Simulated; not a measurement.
# Li2La2Ti2N8, PBE: a self-consistent calculation at fixed positions

Program: an electronic-structure code (development build), plane waves with its own PAW datasets. The cell is disordered. It was generated, and needn't be a real material.

## Input

Lengths are in Å, energies in eV and positions fractional. Keys for the starting density, mixing and convergence are left out.

```yaml
crystal:
  lattice:
    - [5.415428, -0.018581, -1.146541]
    - [0.124687, 5.382634, 1.803416]
    - [0.043241, 0.327703, 6.946893]
  atoms:
    - { symbol: Li, position: [0.362977, 0.326433, 0.565335] }
    - { symbol: Li, position: [0.020005, 0.02599, 0.332426] }
    - { symbol: La, position: [0.124175, 0.340522, 0.918961] }
    - { symbol: La, position: [0.812916, 0.542478, 0.21575] }
    - { symbol: Ti, position: [0.651153, 0.988231, 0.535799] }
    - { symbol: Ti, position: [0.147931, 0.911694, 0.764491] }
    - { symbol: "N", position: [0.892497, 0.654857, 0.554234] }
    - { symbol: "N", position: [0.394473, 0.667659, 0.683534] }
    - { symbol: "N", position: [0.694449, 0.18528, 0.785584] }
    - { symbol: "N", position: [0.504498, 0.679761, 0.399084] }
    - { symbol: "N", position: [0.397182, 0.320115, 0.271956] }
    - { symbol: "N", position: [0.170028, 0.662576, 0.46853] }
    - { symbol: "N", position: [0.658968, 0.51505, 0.688623] }
    - { symbol: "N", position: [0.575146, 0.883258, 0.875046] }
kpoints:
  mp_grid: { grid: [4, 4, 3], shift: [0.5, 0.5, 0.5] }
magnetization:
  spin_polarized: false
scf:
  occupations: { method: fermi_dirac }
  lower_state_search: "off"
hamiltonian:
  pseudopotentials: { kind: paw }
  xc: pbe
basis:
  ecutwfc: 420
```

## Result

- Free energy: -20968.7620 eV per cell, -1497.7687 eV per atom (its zero depends on the PAW datasets)
- Energy extrapolated to zero smearing: -20968.6014 eV per cell
- Valence electrons: 92
- k-points at the start of the run: 24
- Spin: not polarised

Electrons near each atom are the smooth valence density's integral over a sphere (radii in Å: Li 1.40, La 1.40, Ti 1.40, N 1.02). The spheres may overlap, only waves up to 11 Å⁻¹ are summed, and the values aren't ionic charges.

| Atom | Electrons |
|---|---|
| Li 1 | 3.61 |
| Li 2 | 3.00 |
| La 3 | 8.33 |
| La 4 | 8.22 |
| Ti 5 | 10.84 |
| Ti 6 | 10.77 |
| N 7 | 4.73 |
| N 8 | 4.70 |
| N 9 | 4.65 |
| N 10 | 4.47 |
| N 11 | 4.56 |
| N 12 | 4.67 |
| N 13 | 4.66 |
| N 14 | 4.59 |

Long-wave Fourier components of the smooth valence density, as its integral over the cell times exp(-iG·r), in electrons:

| h k l | d, Å | Re | Im |
|---|---|---|---|
| 0 0 1 | 6.355 | -16.2 | 16.7 |
| 1 0 0 | 5.420 | -4.34 | 2.97 |
| 0 1 0 | 5.291 | -1.89 | 9.38 |
| 0 1 1 | 5.060 | -6.38 | 0.59 |
| 1 0 -1 | 4.596 | 4.26 | -5.11 |
| 1 -1 -1 | 3.966 | 4.73 | 6.36 |
| 1 1 0 | 3.840 | -2.09 | 0.85 |
| 1 0 1 | 3.773 | 10.5 | -5.55 |
| 1 -1 0 | 3.735 | -0.89 | 1.07 |
| 0 1 -1 | 3.494 | 2.92 | -20.9 |
| 1 1 1 | 3.479 | -1.60 | -1.73 |
| 0 1 2 | 3.299 | 4.24 | 7.57 |
| 0 0 2 | 3.178 | -6.41 | 4.09 |
| 1 1 -1 | 3.123 | -4.03 | -16.5 |

This state isn't known to be the ground state.
